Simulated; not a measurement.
# F6CdPt, r2SCAN: a self-consistent calculation at fixed positions

Program: an electronic-structure code (development build), plane waves with its own PAW datasets. The cell is strained, with displaced atoms. It was generated, and needn't be a real material.

## Input

Lengths are in Å, energies in eV and positions fractional. Keys for the starting density, mixing and convergence are left out.

```yaml
crystal:
  lattice:
    - [5.002056, 0.090632, -0.061452]
    - [-2.422539, 4.508856, -0.029536]
    - [-2.533391, 1.40647, 4.765165]
  atoms:
    - { symbol: F, position: [0.231082, 0.074757, 0.796474] }
    - { symbol: F, position: [0.894906, 0.366233, 0.792102] }
    - { symbol: F, position: [0.632193, 0.756666, 0.77518] }
    - { symbol: F, position: [0.757807, 0.903344, 0.228922] }
    - { symbol: F, position: [0.068547, 0.623784, 0.222154] }
    - { symbol: F, position: [0.34907, 0.223718, 0.208942] }
    - { symbol: Cd, position: [0.497815, 0.501442, 0.503067] }
    - { symbol: Pt, position: [0.98624, 0.989839, 0.998288] }
kpoints:
  mp_grid: { grid: [4, 4, 4], shift: [0.0, 0.5, 0.5] }
magnetization:
  spin_polarized: false
scf:
  occupations: { method: methfessel_paxton, width: 0.1095 }
  lower_state_search: "off"
hamiltonian:
  pseudopotentials: { kind: paw }
  xc: r2scan
basis:
  ecutwfc: 500
```

## Result

- Free energy: -25660.5653 eV per cell, -3207.5707 eV per atom (its zero depends on the PAW datasets)
- Energy extrapolated to zero smearing: -25660.5653 eV per cell
- Valence electrons: 80
- k-points at the start of the run: 32
- Spin: not polarised

Electrons near each atom are the smooth valence density's integral over a sphere (radii in Å: F 0.96, Cd 1.40, Pt 1.40). The spheres may overlap, only waves up to 11 Å⁻¹ are summed, and the values aren't ionic charges.

| Atom | Electrons |
|---|---|
| F 1 | 6.82 |
| F 2 | 6.79 |
| F 3 | 6.83 |
| F 4 | 6.79 |
| F 5 | 6.81 |
| F 6 | 6.81 |
| Cd 7 | 18.66 |
| Pt 8 | 18.39 |

Long-wave Fourier components of the smooth valence density, as the integral over the cell of the density times exp(-iG·r), in electrons:

| h k l | d, Å | Re | Im |
|---|---|---|---|
| 0 0 1 | 4.752 | 5.68 | 0.26 |
| 0 1 0 | 4.369 | 0.85 | 1.56 |
| 1 0 0 | 4.205 | 1.14 | 1.74 |
| 1 -1 -1 | 4.142 | -0.01 | -1.35 |
| 1 0 -1 | 3.833 | 32.2 | 1.53 |
| 0 1 1 | 3.790 | 31.1 | -0.98 |
| 1 -1 0 | 3.680 | 31.2 | -0.60 |
| 0 1 -1 | 2.843 | 21.1 | -0.41 |
| 1 -1 -2 | 2.760 | 19.8 | 1.79 |
| 1 0 1 | 2.736 | 20.0 | -0.82 |
| 1 1 0 | 2.635 | 6.59 | -0.33 |
| 1 -2 -1 | 2.554 | 7.18 | -0.04 |
| 2 -1 -1 | 2.499 | 7.27 | -0.22 |
| 1 0 -2 | 2.438 | -4.27 | -2.37 |

This state isn't known to be the ground state.
